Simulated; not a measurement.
# Pt4In2Sr4, a composed functional: a self-consistent calculation at fixed positions

Program: an electronic-structure code (development build), plane waves with its own PAW datasets. The cell is a known structure type with other elements put in, at an estimated volume, with no exact symmetry. It was generated, and needn't be a real material.

## Input

Lengths are in Å, energies in eV and positions fractional. Keys for the starting density, mixing and convergence are left out.

```yaml
crystal:
  lattice:
    - [5.04706931, 2.98046995, -0.00230187]
    - [5.01605937, -2.92731246, 0.02700639]
    - [1.83456273, 0.0493517, -8.05662899]
  atoms:
    - { symbol: Pt, position: [0.310033, 0.938532, 0.011844] }
    - { symbol: Pt, position: [0.967213, 0.695191, 0.523891] }
    - { symbol: Pt, position: [0.694876, 0.995773, 0.015297] }
    - { symbol: Pt, position: [0.978431, 0.295447, 0.50973] }
    - { symbol: In, position: [0.106068, 0.9223, 0.744558] }
    - { symbol: In, position: [0.877192, 0.144318, 0.22166] }
    - { symbol: Sr, position: [0.52593, 0.231934, 0.645229] }
    - { symbol: Sr, position: [0.810508, 0.521233, 0.881265] }
    - { symbol: Sr, position: [0.512424, 0.771669, 0.342586] }
    - { symbol: Sr, position: [0.232939, 0.51237, 0.171795] }
kpoints:
  mp_grid: { grid: [4, 4, 3], shift: [0.0, 0.5, 0.5] }
magnetization:
  spin_polarized: false
scf:
  occupations: { method: fermi_dirac }
  lower_state_search: "off"
hamiltonian:
  pseudopotentials: { kind: paw }
  xc: { exchange: b88, correlation: lda }
basis:
  ecutwfc: 420
```

## Result

- Free energy: -76372.6328 eV per cell, -7637.2633 eV per atom (its zero depends on the PAW datasets)
- Energy extrapolated to zero smearing: -76372.5549 eV per cell
- Valence electrons: 138
- k-points at the start of the run: 24
- Spin: not polarised

Electrons near each atom are the smooth valence density's integral over a sphere (radii in Å: Pt 1.40, In 1.40, Sr 1.40). The spheres may overlap, only waves up to 11 Å⁻¹ are summed, and the values aren't ionic charges.

| Atom | Electrons |
|---|---|
| Pt 1 | 17.25 |
| Pt 2 | 17.22 |
| Pt 3 | 17.21 |
| Pt 4 | 17.31 |
| In 5 | 11.70 |
| In 6 | 11.70 |
| Sr 7 | 8.15 |
| Sr 8 | 8.19 |
| Sr 9 | 8.17 |
| Sr 10 | 8.19 |

Long-wave Fourier components of the smooth valence density, as its integral over the cell times exp(-iG·r), in electrons:

| h k l | d, Å | Re | Im |
|---|---|---|---|
| 0 0 1 | 8.061 | 2.19 | -1.33 |
| 1 0 0 | 5.080 | 23.9 | 7.47 |
| 0 1 0 | 5.044 | 22.8 | 4.02 |
| 1 1 0 | 4.909 | 0.40 | -5.26 |
| 1 1 1 | 4.673 | 2.78 | -2.14 |
| 1 0 1 | 4.556 | -25.3 | 3.28 |
| 0 1 1 | 4.492 | 25.6 | 6.62 |
| 0 1 -1 | 4.088 | 29.5 | 5.09 |
| 1 0 -1 | 4.079 | -28.6 | -8.42 |
| 0 0 2 | 4.030 | 27.9 | -13.6 |
| 1 1 -1 | 3.835 | 4.82 | 0.55 |
| 1 1 2 | 3.517 | -7.37 | -7.53 |
| 1 0 2 | 3.364 | 0.03 | 2.32 |
| 0 1 2 | 3.322 | -4.02 | 0.19 |

This state isn't known to be the ground state.
